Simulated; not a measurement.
# Mn4Sn2O8, PBE +U: a self-consistent calculation at fixed positions

Program: an electronic-structure code (development build), plane waves with its own PAW datasets. The cell is a known structure type with other elements put in, at an estimated volume. It was generated, and needn't be a real material.

## Input

Lengths are in Å, energies in eV and positions fractional. Keys for the starting density, mixing and convergence are left out.

```yaml
crystal:
  lattice:
    - [-3.05298291, 0.0, 5.13320047]
    - [3.05298291, 0.0, 5.13320047]
    - [3.05298291, 5.97952327, 0.0]
  atoms:
    - { symbol: Mn, position: [0.48148, 0.48148, 0.25] }
    - { symbol: Mn, position: [0.76852, 0.76852, 0.25] }
    - { symbol: Mn, position: [0.51852, 0.51852, 0.75] }
    - { symbol: Mn, position: [0.23148, 0.23148, 0.75] }
    - { symbol: Sn, position: [0.125, 0.125, 0.25] }
    - { symbol: Sn, position: [0.875, 0.875, 0.75] }
    - { symbol: O, position: [0.3222, 0.1386, 0.0968] }
    - { symbol: O, position: [0.1386, 0.3222, 0.4032] }
    - { symbol: O, position: [0.2646, 0.7746, 0.4032] }
    - { symbol: O, position: [0.7746, 0.2646, 0.0968] }
    - { symbol: O, position: [0.6778, 0.8614, 0.9032] }
    - { symbol: O, position: [0.8614, 0.6778, 0.5968] }
    - { symbol: O, position: [0.7354, 0.2254, 0.5968] }
    - { symbol: O, position: [0.2254, 0.7354, 0.9032] }
kpoints:
  mp_grid: { grid: [4, 4, 3], shift: [0.0, 0.0, 0.0] }
magnetization:
  spin_polarized: true
scf:
  occupations: { method: cold, width: 0.0214 }
hamiltonian:
  pseudopotentials: { kind: paw }
  xc: pbe
  hubbard:
    projectors: all-electron-ortho-atomic
    sites: [{ species: Mn, l: d, u_eff: 5.98 }]
basis:
  ecutwfc: 420
```

## Result

- Free energy: -32170.2501 eV per cell, -2297.8750 eV per atom (its zero depends on the PAW datasets)
- Energy extrapolated to zero smearing: -32170.2501 eV per cell
- Valence electrons: 136
- k-points at the start of the run: 26 (the crystal's symmetry wasn't imposed)
- Spin: collinear
- Total spin moment of the cell: about 0.0 μB

Electrons near each atom are the smooth valence density's integral over a sphere (radii in Å: Mn 1.40, Sn 1.40, O 0.95). The spheres may overlap, only waves up to 11 Å⁻¹ are summed, and the values aren't ionic charges. The spin moments are the program's own, from other spheres that don't overlap.

| Atom | Electrons | Spin moment, μB |
|---|---|---|
| Mn 1 | 13.86 | 4.22 |
| Mn 2 | 13.86 | -4.22 |
| Mn 3 | 13.86 | 4.22 |
| Mn 4 | 13.86 | -4.22 |
| Sn 5 | 14.75 | 0.00 |
| Sn 6 | 14.75 | 0.00 |
| O 7 | 5.85 | -0.01 |
| O 8 | 5.85 | -0.01 |
| O 9 | 5.85 | 0.01 |
| O 10 | 5.85 | 0.01 |
| O 11 | 5.85 | -0.01 |
| O 12 | 5.85 | -0.01 |
| O 13 | 5.85 | 0.01 |
| O 14 | 5.85 | 0.01 |

Long-wave Fourier components of the smooth valence density, as its integral over the cell times exp(-iG·r), in electrons:

| h k l | d, Å | Re | Im |
|---|---|---|---|
| 0 1 0 | 4.806 | -3.82 | 0.00 |
| 1 0 0 | 4.806 | -3.82 | 0.00 |
| 1 0 -1 | 4.806 | -3.82 | 0.00 |
| 0 1 1 | 4.806 | 3.82 | 0.00 |
| 1 1 1 | 3.895 | -14.4 | 0.00 |
| 1 1 -1 | 3.895 | 14.4 | 0.00 |
| 0 1 -1 | 3.174 | 9.05 | 0.00 |
| 1 0 1 | 3.174 | -9.05 | 0.00 |
| 1 0 -2 | 3.174 | -9.05 | 0.00 |
| 0 1 2 | 3.174 | -9.05 | 0.00 |
| 0 0 2 | 2.990 | -44.3 | 0.00 |
| 1 2 0 | 2.896 | -41.8 | 0.00 |
| 1 2 1 | 2.896 | -41.8 | 0.00 |
| 2 1 0 | 2.896 | -41.8 | 0.00 |

This state isn't known to be the ground state.
